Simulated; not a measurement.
# Be2Se, a composed functional: a self-consistent calculation at fixed positions

Program: an electronic-structure code (development build), plane waves with its own PAW datasets. The cell is a crystal's, with a point defect. It was generated, and needn't be a real material.

## Input

Lengths are in Å, energies in eV and positions fractional. Keys for the starting density, mixing and convergence are left out.

```yaml
crystal:
  lattice:
    - [-2.654538, 0.031819, 2.634198]
    - [2.492004, -0.046374, 2.471664]
    - [-0.078193, 5.17057, -0.014555]
  atoms:
    - { symbol: Be, position: [0.005785, 0.008598, 0.998591] }
    - { symbol: Be, position: [0.4944, 0.492437, 0.49882] }
    - { symbol: Se, position: [0.994955, 0.503858, 0.246325] }
kpoints:
  mp_grid: { grid: [5, 5, 4], shift: [0.0, 0.5, 0.0] }
magnetization:
  spin_polarized: false
scf:
  occupations: { method: fermi_dirac }
  lower_state_search: "off"
hamiltonian:
  pseudopotentials: { kind: paw }
  xc:
    exchange: { pbe: { weight: 1.0, kappa: 0.885, mu: 0.1902 } }
    correlation: lda
basis:
  ecutwfc: 420
```

## Result

- Free energy: -5681.8673 eV per cell, -1893.9558 eV per atom (its zero depends on the PAW datasets)
- Energy extrapolated to zero smearing: -5681.8623 eV per cell
- Valence electrons: 20
- k-points at the start of the run: 51
- Spin: not polarised

Electrons near each atom are the smooth valence density's integral over a sphere (radii in Å: Be 1.31, Se 1.40). The spheres may overlap, only waves up to 11 Å⁻¹ are summed, and the values aren't ionic charges.

| Atom | Electrons |
|---|---|
| Be 1 | 1.67 |
| Be 2 | 1.47 |
| Se 3 | 15.27 |

Long-wave Fourier components of the smooth valence density, as its integral over the cell times exp(-iG·r), in electrons:

| h k l | d, Å | Re | Im |
|---|---|---|---|
| 0 0 1 | 5.169 | 0.32 | -13.7 |
| 1 0 0 | 3.739 | 12.3 | 0.32 |
| 0 1 0 | 3.509 | -11.9 | 0.21 |
| 1 0 1 | 3.054 | 1.61 | -11.1 |
| 1 0 -1 | 3.005 | 0.83 | 11.0 |
| 0 1 -1 | 2.939 | 0.32 | -10.8 |
| 0 1 1 | 2.869 | 0.77 | 10.7 |
| 0 0 2 | 2.584 | -9.37 | -0.51 |
| 1 -1 0 | 2.568 | -9.27 | -0.54 |
| 1 1 0 | 2.549 | -9.23 | -0.10 |
| 1 -1 1 | 2.329 | -0.68 | 8.89 |
| 1 1 -1 | 2.293 | -0.12 | -8.81 |
| 1 1 1 | 2.280 | -0.26 | 8.70 |
| 1 -1 -1 | 2.273 | 0.29 | -8.69 |

This state isn't known to be the ground state.
